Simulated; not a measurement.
# N4Be4Ca2, PBE: a self-consistent calculation at fixed positions

Program: an electronic-structure code (development build), plane waves with its own PAW datasets. The cell matches entry 1535033 of the Crystallography Open Database, at 0.974 times its volume per atom.

## Input

Lengths are in Å, energies in eV and positions fractional. Keys for the starting density, mixing and convergence are left out.

```yaml
crystal:
  lattice:
    - [-2.756844, 2.756844, 3.410277]
    - [2.756844, -2.756844, 3.410277]
    - [2.756844, 2.756844, -3.410277]
  atoms:
    - { symbol: "N", position: [0.3312, 0.8312, 0.1624] }
    - { symbol: "N", position: [0.8312, 0.6688, 0.5] }
    - { symbol: "N", position: [0.6688, 0.1688, 0.8376] }
    - { symbol: "N", position: [0.1688, 0.3312, 0.5] }
    - { symbol: Be, position: [0.8794, 0.3794, 0.2588] }
    - { symbol: Be, position: [0.3794, 0.1206, 0.5] }
    - { symbol: Be, position: [0.1206, 0.6206, 0.7412] }
    - { symbol: Be, position: [0.6206, 0.8794, 0.5] }
    - { symbol: Ca, position: [0.25, 0.25, 0.0] }
    - { symbol: Ca, position: [0.75, 0.75, 0.0] }
kpoints:
  mp_grid: { grid: [4, 4, 5], shift: [0.5, 0.5, 0.5] }
magnetization:
  spin_polarized: false
scf:
  occupations: { method: cold, width: 0.0691 }
  lower_state_search: "off"
hamiltonian:
  pseudopotentials: { kind: paw }
  xc: pbe
basis:
  ecutwfc: 420
```

## Result

- Free energy: -5551.5306 eV per cell, -555.1531 eV per atom (its zero depends on the PAW datasets)
- Energy extrapolated to zero smearing: -5551.5306 eV per cell
- Valence electrons: 48
- k-points at the start of the run: 26
- Spin: not polarised

Electrons near each atom are the smooth valence density's integral over a sphere (radii in Å: N 1.02, Be 1.31, Ca 1.40). The spheres may overlap, only waves up to 11 Å⁻¹ are summed, and the values aren't ionic charges.

| Atom | Electrons |
|---|---|
| N 1 | 5.10 |
| N 2 | 5.10 |
| N 3 | 5.10 |
| N 4 | 5.10 |
| Be 5 | 4.08 |
| Be 6 | 4.08 |
| Be 7 | 4.08 |
| Be 8 | 4.08 |
| Ca 9 | 8.57 |
| Ca 10 | 8.57 |

Long-wave Fourier components of the smooth valence density, as its integral over the cell times exp(-iG·r), in electrons:

| h k l | d, Å | Re | Im |
|---|---|---|---|
| 1 -1 0 | 3.899 | 7.69 | 0.00 |
| 0 0 1 | 3.899 | 7.69 | 0.00 |
| 1 1 -1 | 3.410 | 6.33 | 0.00 |
| 1 -1 1 | 2.757 | 3.69 | 0.00 |
| 1 -1 -1 | 2.757 | 3.69 | 0.00 |
| 0 2 -1 | 2.567 | -13.5 | 0.00 |
| 1 1 0 | 2.567 | -13.5 | 0.00 |
| 1 1 -2 | 2.567 | -13.5 | 0.00 |
| 2 0 -1 | 2.567 | -13.5 | 0.00 |
| 2 -1 -1 | 2.319 | -7.36 | 0.00 |
| 0 1 1 | 2.319 | 7.36 | 0.00 |
| 0 1 -2 | 2.319 | -7.36 | 0.00 |
| 1 0 1 | 2.319 | -7.36 | 0.00 |
| 1 0 -2 | 2.319 | 7.36 | 0.00 |

This state isn't known to be the ground state.
